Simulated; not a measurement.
# NiAg2O2, a composed functional: a self-consistent calculation at fixed positions

Program: an electronic-structure code (development build), plane waves with its own PAW datasets. The cell matches entry 1509683 of the Crystallography Open Database, at 1.028 times its volume per atom.

## Input

Lengths are in Å, energies in eV and positions fractional. Keys for the starting density, mixing and convergence are left out.

```yaml
crystal:
  lattice:
    - [1.47314785, 0.850523, 8.0844041]
    - [-1.47314785, 0.850523, 8.0844041]
    - [0.0, -1.70104599, 8.0844041]
  atoms:
    - { symbol: Ni, position: [0.0, 0.0, 0.0] }
    - { symbol: Ag, position: [0.21395, 0.21395, 0.21395] }
    - { symbol: Ag, position: [0.78605, 0.78605, 0.78605] }
    - { symbol: O, position: [0.37589, 0.37589, 0.37589] }
    - { symbol: O, position: [0.62411, 0.62411, 0.62411] }
kpoints:
  mp_grid: { grid: [4, 4, 4], shift: [0, 0, 0] }
magnetization:
  spin_polarized: false
scf:
  occupations: { method: fermi_dirac }
hamiltonian:
  pseudopotentials: { kind: paw }
  xc: { preset: r2scan0, exx: 0.23 }
basis:
  ecutwfc: 500
```

## Result

The hybrid ran on the mesh above. Its free energy and density were then corrected to a 7×7×7 mesh, by adding the change that an r2SCAN run showed between the two meshes.

- Free energy: -22182.5162 eV per cell, -4436.5032 eV per atom (its zero depends on the PAW datasets)
- Valence electrons: 68
- k-points at the start of the run: 13
- Spin: not polarised

Electrons near each atom are the smooth valence density's integral over a sphere (radii in Å: Ni 1.38, Ag 1.40, O 0.95). The spheres may overlap, only waves up to 11 Å⁻¹ are summed, and the values aren't ionic charges.

| Atom | Electrons |
|---|---|
| Ni 1 | 18.13 |
| Ag 2 | 18.02 |
| Ag 3 | 18.02 |
| O 4 | 5.63 |
| O 5 | 5.63 |

Long-wave Fourier components of the smooth valence density, as its integral over the cell times exp(-iG·r), in electrons:

| h k l | d, Å | Re | Im |
|---|---|---|---|
| 1 1 1 | 8.084 | 2.74 | 0.00 |
| 2 2 2 | 4.042 | 8.54 | 0.00 |
| 3 3 3 | 2.695 | 27.3 | 0.00 |
| 0 1 0 | 2.538 | 11.7 | 0.00 |
| 1 0 0 | 2.538 | 11.7 | 0.00 |
| 0 0 1 | 2.538 | 11.7 | 0.00 |
| 0 1 1 | 2.497 | -7.25 | 0.00 |
| 1 0 1 | 2.497 | -7.25 | 0.00 |
| 1 1 0 | 2.497 | -7.25 | 0.00 |
| 1 1 2 | 2.352 | 17.1 | 0.00 |
| 1 2 1 | 2.352 | 17.1 | 0.00 |
| 2 1 1 | 2.352 | 17.1 | 0.00 |
| 1 2 2 | 2.258 | 34.3 | 0.00 |
| 2 1 2 | 2.258 | 34.3 | 0.00 |

This state isn't known to be the ground state.
